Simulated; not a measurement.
# S4Gd2ReIn, PBE: a self-consistent calculation at fixed positions

Program: an electronic-structure code (development build), plane waves with its own PAW datasets. The cell is a crystal's, with a point defect. It was generated, and needn't be a real material.

## Input

Lengths are in Å, energies in eV and positions fractional. Keys for the starting density, mixing and convergence are left out.

```yaml
crystal:
  lattice:
    - [-3.667684, 0.050378, 3.401205]
    - [3.589204, 0.11562, 3.322726]
    - [0.065241, 7.165281, 0.165998]
  atoms:
    - { symbol: S, position: [6.0e-06, 0.502011, 0.250127] }
    - { symbol: S, position: [0.496299, 0.009015, 0.747087] }
    - { symbol: S, position: [0.992722, 0.503771, 0.749918] }
    - { symbol: S, position: [0.508819, 0.989521, 0.246438] }
    - { symbol: Gd, position: [0.997064, 0.002817, 0.002296] }
    - { symbol: Gd, position: [0.499804, 0.489111, 0.5006] }
    - { symbol: Re, position: [0.00383, 0.016997, 0.498784] }
    - { symbol: In, position: [0.498685, 0.491403, 0.000875] }
kpoints:
  mp_grid: { grid: [4, 4, 3], shift: [0.0, 0.0, 0.0] }
magnetization:
  spin_polarized: false
scf:
  occupations: { method: fermi_dirac }
  lower_state_search: "off"
hamiltonian:
  pseudopotentials: { kind: paw }
  xc: pbe
basis:
  ecutwfc: 420
```

## Result

- Free energy: -38728.7025 eV per cell, -4841.0878 eV per atom (its zero depends on the PAW datasets)
- Energy extrapolated to zero smearing: -38727.7834 eV per cell
- Valence electrons: 88
- k-points at the start of the run: 26
- Spin: not polarised

Electrons near each atom are the smooth valence density's integral over a sphere (radii in Å: S 1.32, Gd 1.40, Re 1.40, In 1.40). The spheres may overlap, only waves up to 11 Å⁻¹ are summed, and the values aren't ionic charges.

| Atom | Electrons |
|---|---|
| S 1 | 5.22 |
| S 2 | 5.22 |
| S 3 | 5.21 |
| S 4 | 5.22 |
| Gd 5 | 15.77 |
| Gd 6 | 15.76 |
| Re 7 | 13.02 |
| In 8 | 11.37 |

Long-wave Fourier components of the smooth valence density, as its integral over the cell times exp(-iG·r), in electrons:

| h k l | d, Å | Re | Im |
|---|---|---|---|
| 0 0 1 | 7.158 | -1.79 | -0.33 |
| 1 0 0 | 4.987 | 1.42 | 0.22 |
| 0 1 0 | 4.873 | 1.39 | -2.84 |
| 1 0 1 | 4.136 | 6.19 | 0.16 |
| 0 1 1 | 4.120 | 6.56 | 1.05 |
| 1 0 -1 | 4.049 | 5.86 | 0.72 |
| 0 1 -1 | 3.942 | 5.58 | 1.55 |
| 1 -1 0 | 3.627 | 28.8 | -0.10 |
| 0 0 2 | 3.579 | 28.6 | -0.67 |
| 1 1 0 | 3.358 | 27.6 | 0.17 |
| 1 -1 -1 | 3.260 | -1.57 | 0.33 |
| 1 -1 1 | 3.211 | 0.06 | -0.15 |
| 1 1 1 | 3.098 | -0.60 | 0.62 |
| 1 1 -1 | 2.986 | -0.47 | 1.02 |

This state isn't known to be the ground state.
